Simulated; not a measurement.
# NiO2H2Nb2S2C, r2SCAN: a self-consistent calculation at fixed positions

Program: an electronic-structure code (development build), plane waves with its own PAW datasets. The cell is a stack of two films. It was generated, and needn't be a real material.

## Input

Lengths are in Å, energies in eV and positions fractional. Keys for the starting density, mixing and convergence are left out.

```yaml
crystal:
  lattice:
    - [3.107953, 0.032364, 0.12102]
    - [1.525945, -2.612837, 0.07621]
    - [0.520226, -0.077932, 13.811597]
  atoms:
    - { symbol: Ni, position: [0.35435, 0.624946, 0.284645], spin: 2.0 }
    - { symbol: O, position: [0.997519, 0.30118, 0.035826] }
    - { symbol: O, position: [0.677913, 0.960098, 0.215133] }
    - { symbol: H, position: [0.018613, 0.299278, 0.111141] }
    - { symbol: H, position: [0.684932, 0.953454, 0.138327] }
    - { symbol: Nb, position: [0.016685, 0.810165, 0.917207], spin: 1.0 }
    - { symbol: Nb, position: [0.34478, 0.15046, 0.757745], spin: 1.0 }
    - { symbol: S, position: [0.005033, 0.82233, 0.636267] }
    - { symbol: S, position: [0.674706, 0.484855, 0.393952] }
    - { symbol: C, position: [0.683314, 0.478363, 0.837054] }
kpoints:
  mp_grid: { grid: [7, 7, 2], shift: [0.0, 0.0, 0.0] }
magnetization:
  spin_polarized: true
scf:
  occupations: { method: gaussian, width: 0.1538 }
hamiltonian:
  pseudopotentials: { kind: paw }
  xc: r2scan
basis:
  ecutwfc: 500
```

## Result

- Free energy: -18204.9511 eV per cell, -1820.4951 eV per atom (its zero depends on the PAW datasets)
- Energy extrapolated to zero smearing: -18204.9267 eV per cell
- Valence electrons: 74
- k-points at the start of the run: 50
- Spin: collinear
- Total spin moment of the cell: about 1.4 μB

Electrons near each atom are the smooth valence density's integral over a sphere (radii in Å: Ni 1.38, O 0.95, H 0.66, Nb 1.40, S 1.32, C 1.06). The spheres may overlap, only waves up to 11 Å⁻¹ are summed, and the values aren't ionic charges. The spin moments are the program's own, from other spheres that don't overlap.

| Atom | Electrons | Spin moment, μB |
|---|---|---|
| Ni 1 | 18.49 | 1.00 |
| O 2 | 5.82 | 0.00 |
| O 3 | 5.85 | 0.06 |
| H 4 | 0.86 | 0.00 |
| H 5 | 0.85 | 0.00 |
| Nb 6 | 11.95 | -0.02 |
| Nb 7 | 12.18 | 0.00 |
| S 8 | 5.52 | 0.00 |
| S 9 | 5.80 | 0.07 |
| C 10 | 4.46 | 0.00 |

Long-wave Fourier components of the smooth valence density, as its integral over the cell times exp(-iG·r), in electrons:

| h k l | d, Å | Re | Im |
|---|---|---|---|
| 0 0 1 | 13.780 | 9.74 | -2.85 |
| 0 0 2 | 6.890 | -22.0 | 14.5 |
| 0 0 3 | 4.593 | 10.1 | 11.1 |
| 0 0 4 | 3.445 | 10.4 | -5.89 |
| 0 0 5 | 2.756 | -6.67 | -5.82 |
| 1 0 0 | 2.696 | -2.38 | -7.77 |
| 1 0 1 | 2.677 | 8.22 | 11.5 |
| 1 1 0 | 2.646 | 8.29 | 4.09 |
| 1 1 1 | 2.634 | -3.22 | -12.5 |
| 0 1 0 | 2.628 | -3.67 | 7.80 |
| 1 0 -1 | 2.617 | 10.5 | -7.07 |
| 0 1 1 | 2.588 | 12.9 | 6.95 |
| 0 1 -1 | 2.576 | -5.78 | -11.9 |
| 1 1 -1 | 2.564 | -4.11 | 12.3 |

This state isn't known to be the ground state.
